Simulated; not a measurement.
# Cr4In8, a composed functional: a self-consistent calculation at fixed positions

Program: an electronic-structure code (development build), plane waves with its own PAW datasets. The cell is a known structure type with other elements put in, at an estimated volume. It was generated, and needn't be a real material.

## Input

Lengths are in Å, energies in eV and positions fractional. Keys for the starting density, mixing and convergence are left out.

```yaml
crystal:
  lattice:
    - [0.0, 5.399814, 0.0]
    - [0.0, -2.699907, 9.193821]
    - [4.69298, 2.699907, 0.0]
  atoms:
    - { symbol: Cr, position: [0.125, 0.25, 0.0] }
    - { symbol: Cr, position: [0.875, 0.75, 0.0] }
    - { symbol: Cr, position: [0.125, 0.25, 0.5] }
    - { symbol: Cr, position: [0.375, 0.75, 0.5] }
    - { symbol: In, position: [0.417, 0.834, 0.0] }
    - { symbol: In, position: [0.583, 0.166, 0.0] }
    - { symbol: In, position: [0.833, 0.666, 0.5] }
    - { symbol: In, position: [0.667, 0.334, 0.5] }
    - { symbol: In, position: [0.833, 0.0, 0.334] }
    - { symbol: In, position: [0.167, 0.0, 0.666] }
    - { symbol: In, position: [0.417, 0.5, 0.166] }
    - { symbol: In, position: [0.083, 0.5, 0.834] }
kpoints:
  mp_grid: { grid: [4, 2, 4], shift: [0.0, 0.0, 0.0] }
magnetization:
  spin_polarized: false
scf:
  occupations: { method: fermi_dirac }
  lower_state_search: "off"
hamiltonian:
  pseudopotentials: { kind: paw }
  xc:
    exchange: { pbe: { weight: 1.0, kappa: 1.197, mu: 0.1633 } }
    correlation: pbe
basis:
  ecutwfc: 420
```

## Result

- Free energy: -57870.6473 eV per cell, -4822.5539 eV per atom (its zero depends on the PAW datasets)
- Energy extrapolated to zero smearing: -57870.4607 eV per cell
- Valence electrons: 160
- k-points at the start of the run: 14
- Spin: not polarised

Electrons near each atom are the smooth valence density's integral over a sphere (radii in Å: Cr 1.40, In 1.40). The spheres may overlap, only waves up to 11 Å⁻¹ are summed, and the values aren't ionic charges.

| Atom | Electrons |
|---|---|
| Cr 1 | 13.36 |
| Cr 2 | 13.36 |
| Cr 3 | 13.36 |
| Cr 4 | 13.36 |
| In 5 | 11.55 |
| In 6 | 11.55 |
| In 7 | 11.55 |
| In 8 | 11.55 |
| In 9 | 11.56 |
| In 10 | 11.56 |
| In 11 | 11.56 |
| In 12 | 11.56 |

Long-wave Fourier components of the smooth valence density, as its integral over the cell times exp(-iG·r), in electrons:

| h k l | d, Å | Re | Im |
|---|---|---|---|
| 0 2 0 | 4.597 | -26.4 | 0.00 |
| 1 0 0 | 4.536 | 9.09 | -9.09 |
| 1 0 1 | 4.536 | 9.09 | 9.09 |
| 1 -1 0 | 4.536 | 9.09 | 9.09 |
| 1 -1 1 | 4.536 | 9.09 | -9.09 |
| 0 1 1 | 4.180 | -0.03 | 0.00 |
| 0 1 -1 | 4.180 | -0.03 | 0.00 |
| 1 1 0 | 3.720 | -6.31 | -6.31 |
| 1 1 1 | 3.720 | -6.31 | 6.31 |
| 1 -2 0 | 3.720 | -6.31 | 6.31 |
| 1 -2 1 | 3.720 | -6.31 | -6.31 |
| 1 2 0 | 2.892 | 7.02 | -7.02 |
| 1 2 1 | 2.892 | 7.02 | 7.02 |
| 1 -3 0 | 2.892 | 7.02 | 7.02 |

This state isn't known to be the ground state.
